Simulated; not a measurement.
# Sn6Gd2, PBE: a self-consistent calculation at fixed positions

Program: an electronic-structure code (development build), plane waves with its own PAW datasets. The cell matches entry 1522913 of the Crystallography Open Database, at 0.998 times its volume per atom.

## Input

Lengths are in Å, energies in eV and positions fractional. Keys for the starting density, mixing and convergence are left out.

```yaml
crystal:
  lattice:
    - [-4.351833, 0.0, 0.0]
    - [0.0, -4.400495, 0.0]
    - [0.0, 2.200248, 11.013479]
  atoms:
    - { symbol: Sn, position: [0.5, 0.905, 0.81] }
    - { symbol: Sn, position: [0.0, 0.265, 0.53] }
    - { symbol: Gd, position: [0.5, 0.775, 0.55] }
    - { symbol: Sn, position: [0.5, 0.155, 0.31] }
    - { symbol: Gd, position: [0.0, 0.0, 0.0] }
    - { symbol: Sn, position: [0.0, 0.632, 0.264] }
    - { symbol: Sn, position: [0.5, 0.54, 0.08] }
    - { symbol: Sn, position: [0.0, 0.394, 0.788] }
kpoints:
  mp_grid: { grid: [4, 4, 2], shift: [0.0, 0.5, 0.5] }
magnetization:
  spin_polarized: false
scf:
  occupations: { method: fermi_dirac }
  lower_state_search: "off"
hamiltonian:
  pseudopotentials: { kind: paw }
  xc: pbe
basis:
  ecutwfc: 420
```

## Result

- Free energy: -54797.8846 eV per cell, -6849.7356 eV per atom (its zero depends on the PAW datasets)
- Energy extrapolated to zero smearing: -54797.0444 eV per cell
- Valence electrons: 120
- k-points at the start of the run: 12
- Spin: not polarised

Electrons near each atom are the smooth valence density's integral over a sphere (radii in Å: Sn 1.40, Gd 1.40). The spheres may overlap, only waves up to 11 Å⁻¹ are summed, and the values aren't ionic charges.

| Atom | Electrons |
|---|---|
| Sn 1 | 12.39 |
| Sn 2 | 12.38 |
| Gd 3 | 15.93 |
| Sn 4 | 12.19 |
| Gd 5 | 15.94 |
| Sn 6 | 12.23 |
| Sn 7 | 12.28 |
| Sn 8 | 12.25 |

Long-wave Fourier components of the smooth valence density, as its integral over the cell times exp(-iG·r), in electrons:

| h k l | d, Å | Re | Im |
|---|---|---|---|
| 0 0 1 | 11.014 | 1.41 | 1.08 |
| 0 0 2 | 5.507 | 5.43 | 0.43 |
| 1 0 0 | 4.352 | 0.03 | 0.00 |
| 0 1 0 | 4.315 | 3.72 | 3.94 |
| 0 1 -1 | 4.315 | 3.72 | -3.94 |
| 1 0 1 | 4.047 | 7.93 | 2.47 |
| 1 0 -1 | 4.047 | 7.93 | -2.47 |
| 0 1 1 | 3.775 | 2.58 | 9.34 |
| 0 1 -2 | 3.775 | 2.58 | -9.34 |
| 0 0 3 | 3.671 | -6.17 | 7.60 |
| 1 0 2 | 3.414 | 2.06 | 4.56 |
| 1 0 -2 | 3.414 | 2.06 | -4.56 |
| 0 1 -3 | 3.113 | 17.8 | -12.2 |
| 0 1 2 | 3.113 | 17.8 | 12.3 |

This state isn't known to be the ground state.
